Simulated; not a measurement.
# Os4Te8, r2SCAN: a self-consistent calculation at fixed positions

Program: an electronic-structure code (development build), plane waves with its own PAW datasets. The cell is strained, with displaced atoms. It was generated, and needn't be a real material.

## Input

Lengths are in Å, energies in eV and positions fractional. Keys for the starting density, mixing and convergence are left out.

```yaml
crystal:
  lattice:
    - [6.408219, 0.024112, 0.020735]
    - [0.024112, 6.406182, -0.071824]
    - [0.020735, -0.071824, 6.369222]
  atoms:
    - { symbol: Os, position: [0.990041, 0.996279, 0.979763] }
    - { symbol: Os, position: [0.500477, 0.016615, 0.524409] }
    - { symbol: Os, position: [0.495794, 0.498212, 0.989883] }
    - { symbol: Os, position: [0.002717, 0.497742, 0.51208] }
    - { symbol: Te, position: [0.381062, 0.382868, 0.389442] }
    - { symbol: Te, position: [0.114724, 0.608546, 0.883363] }
    - { symbol: Te, position: [0.893261, 0.142975, 0.628416] }
    - { symbol: Te, position: [0.620511, 0.877958, 0.105974] }
    - { symbol: Te, position: [0.60548, 0.632468, 0.617751] }
    - { symbol: Te, position: [0.8843, 0.37997, 0.117355] }
    - { symbol: Te, position: [0.116902, 0.8951, 0.380149] }
    - { symbol: Te, position: [0.379531, 0.113401, 0.858449] }
kpoints:
  mp_grid: { grid: [3, 3, 3], shift: [0.5, 0.5, 0.0] }
magnetization:
  spin_polarized: false
scf:
  occupations: { method: fermi_dirac }
  lower_state_search: "off"
hamiltonian:
  pseudopotentials: { kind: paw }
  xc: r2scan
basis:
  ecutwfc: 500
```

## Result

- Free energy: -101548.4318 eV per cell, -8462.3693 eV per atom (its zero depends on the PAW datasets)
- Energy extrapolated to zero smearing: -101548.4307 eV per cell
- Valence electrons: 192
- k-points at the start of the run: 14
- Spin: not polarised

Electrons near each atom are the smooth valence density's integral over a sphere (radii in Å: Os 1.40, Te 1.40). The spheres may overlap, only waves up to 11 Å⁻¹ are summed, and the values aren't ionic charges.

| Atom | Electrons |
|---|---|
| Os 1 | 15.06 |
| Os 2 | 15.18 |
| Os 3 | 14.98 |
| Os 4 | 15.07 |
| Te 5 | 14.32 |
| Te 6 | 14.38 |
| Te 7 | 14.41 |
| Te 8 | 14.28 |
| Te 9 | 14.33 |
| Te 10 | 14.31 |
| Te 11 | 14.24 |
| Te 12 | 14.47 |

Long-wave Fourier components of the smooth valence density, as its integral over the cell times exp(-iG·r), in electrons:

| h k l | d, Å | Re | Im |
|---|---|---|---|
| 1 0 0 | 6.408 | 0.62 | -1.18 |
| 0 1 0 | 6.405 | -0.46 | -3.09 |
| 0 0 1 | 6.368 | -0.30 | 9.07 |
| 0 1 -1 | 4.567 | -1.61 | 1.30 |
| 1 1 0 | 4.547 | -1.48 | -1.55 |
| 1 0 1 | 4.532 | 2.55 | 1.88 |
| 1 -1 0 | 4.513 | 0.27 | 3.05 |
| 1 0 -1 | 4.502 | 0.52 | 5.15 |
| 0 1 1 | 4.466 | 1.46 | 5.79 |
| 1 1 -1 | 3.721 | 8.42 | 4.27 |
| 1 -1 1 | 3.718 | 7.37 | 0.54 |
| 1 1 1 | 3.681 | 10.2 | -0.85 |
| 1 -1 -1 | 3.647 | 9.55 | 4.41 |
| 2 0 0 | 3.204 | 49.0 | 1.44 |

This state isn't known to be the ground state.
